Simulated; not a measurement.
# Mg3Ga3La3, a composed functional: a self-consistent calculation at fixed positions

Program: an electronic-structure code (development build), plane waves with its own PAW datasets. The cell is a known structure type with other elements put in, at an estimated volume. It was generated, and needn't be a real material.

## Input

Lengths are in Å, energies in eV and positions fractional. Keys for the starting density, mixing and convergence are left out.

```yaml
crystal:
  lattice:
    - [3.694135, 6.398426, 0.0]
    - [-3.694135, 6.398426, 0.0]
    - [0.0, 0.0, 4.482444]
  atoms:
    - { symbol: Mg, position: [0.2444, 0.7556, 0.5] }
    - { symbol: Mg, position: [0.7556, 0.0, 0.5] }
    - { symbol: Mg, position: [0.0, 0.2444, 0.5] }
    - { symbol: Ga, position: [0.0, 0.0, 0.0] }
    - { symbol: Ga, position: [0.3333, 0.3334, 0.5] }
    - { symbol: Ga, position: [0.6667, 0.6666, 0.5] }
    - { symbol: La, position: [0.57582, 0.42418, 0.0] }
    - { symbol: La, position: [0.42418, 0.0, 0.0] }
    - { symbol: La, position: [0.0, 0.57582, 0.0] }
kpoints:
  mp_grid: { grid: [2, 2, 2], shift: [0, 0, 0] }
magnetization:
  spin_polarized: false
scf:
  occupations: { method: fermi_dirac }
hamiltonian:
  pseudopotentials: { kind: paw }
  xc:
    exchange: pbe
    correlation: pbe
    exx: { coeff: 0.194, omega: 0.133 }
basis:
  ecutwfc: 420
```

## Result

The hybrid ran on the mesh above. Its free energy and density were then corrected to a 3×3×4 mesh, by adding the change that a PBE run showed between the two meshes.

- Free energy: -35887.1531 eV per cell, -3987.4615 eV per atom (its zero depends on the PAW datasets)
- Valence electrons: 102
- k-points at the start of the run: 6
- Spin: not polarised

Electrons near each atom are the smooth valence density's integral over a sphere (radii in Å: Mg 1.40, Ga 1.40, La 1.40). The spheres may overlap, only waves up to 11 Å⁻¹ are summed, and the values aren't ionic charges.

| Atom | Electrons |
|---|---|
| Mg 1 | 9.00 |
| Mg 2 | 8.99 |
| Mg 3 | 9.00 |
| Ga 4 | 12.07 |
| Ga 5 | 12.14 |
| Ga 6 | 12.14 |
| La 7 | 8.24 |
| La 8 | 8.24 |
| La 9 | 8.24 |

Long-wave Fourier components of the smooth valence density, as its integral over the cell times exp(-iG·r), in electrons:

| h k l | d, Å | Re | Im |
|---|---|---|---|
| 0 1 0 | 6.398 | 2.97 | 0.00 |
| 1 0 0 | 6.398 | 2.98 | 0.00 |
| 1 1 0 | 6.398 | 2.98 | 0.00 |
| 0 0 1 | 4.482 | -15.8 | 0.00 |
| 1 -1 0 | 3.694 | 16.9 | 5.60 |
| 1 2 0 | 3.694 | 16.9 | 5.60 |
| 2 1 0 | 3.694 | 16.9 | -5.60 |
| 0 1 1 | 3.671 | 7.82 | 0.00 |
| 0 1 -1 | 3.671 | 7.82 | 0.00 |
| 1 0 1 | 3.671 | 7.80 | 0.00 |
| 1 0 -1 | 3.671 | 7.80 | 0.00 |
| 1 1 1 | 3.671 | 7.80 | 0.00 |
| 1 1 -1 | 3.671 | 7.80 | 0.00 |
| 0 2 0 | 3.199 | 2.13 | 0.00 |

This state isn't known to be the ground state.
